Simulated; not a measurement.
# AsH3, r2SCAN: a self-consistent calculation at fixed positions

Program: an electronic-structure code (development build), plane waves with its own PAW datasets. The system is an isolated atom, molecule or cluster in a periodic box.

## Input

Lengths are in Å, energies in eV and positions fractional. Keys for the starting density, mixing and convergence are left out.

```yaml
crystal:
  lattice:
    - [14.039616, 0.0, 0.0]
    - [0.0, 13.694327, 0.0]
    - [0.0, 0.0, 12.634473]
  atoms:
    - { symbol: As, position: [0.509770704, 0.484373851, 0.466409971] }
    - { symbol: H, position: [0.507385009, 0.5696872, 0.533590029] }
    - { symbol: H, position: [0.41972973, 0.437832392, 0.495577245] }
    - { symbol: H, position: [0.58027027, 0.4303128, 0.525897128] }
kpoints:
  mp_grid: { grid: [1, 1, 1], shift: [0.0, 0.0, 0.0] }
magnetization:
  spin_polarized: false
scf:
  occupations: { method: cold, width: 0.0309 }
  lower_state_search: "off"
hamiltonian:
  pseudopotentials: { kind: paw }
  xc: r2scan
basis:
  ecutwfc: 500
```

## Result

- Free energy: -4911.7464 eV per cell, -1227.9366 eV per atom (its zero depends on the PAW datasets)
- Energy extrapolated to zero smearing: -4911.7464 eV per cell
- Valence electrons: 18
- k-points at the start of the run: 1
- Spin: not polarised

Electrons near each atom are the smooth valence density's integral over a sphere (radii in Å: As 1.40, H 0.66). The spheres may overlap, only waves up to 11 Å⁻¹ are summed, and the values aren't ionic charges.

| Atom | Electrons |
|---|---|
| As 1 | 14.69 |
| H 2 | 0.75 |
| H 3 | 0.73 |
| H 4 | 0.75 |

Long-wave Fourier components of the smooth valence density, as its integral over the cell times exp(-iG·r), in electrons:

| h k l | d, Å | Re | Im |
|---|---|---|---|
| 1 0 0 | 14.040 | -17.4 | 0.96 |
| 0 1 0 | 13.694 | -17.3 | -1.80 |
| 0 0 1 | 12.634 | -17.1 | -2.77 |
| 1 1 0 | 9.803 | 16.8 | 0.75 |
| 1 -1 0 | 9.803 | 16.6 | -2.59 |
| 1 0 1 | 9.392 | 16.6 | 1.82 |
| 1 0 -1 | 9.392 | 16.4 | -3.62 |
| 0 1 1 | 9.286 | 16.1 | 4.45 |
| 0 1 -1 | 9.286 | 16.7 | -1.00 |
| 1 1 1 | 7.745 | -15.8 | -3.40 |
| 1 1 -1 | 7.745 | -16.1 | 1.93 |
| 1 -1 1 | 7.745 | -16.2 | -0.23 |
| 1 -1 -1 | 7.745 | -15.4 | 5.15 |
| 2 0 0 | 7.020 | 15.6 | -1.79 |

This state isn't known to be the ground state.
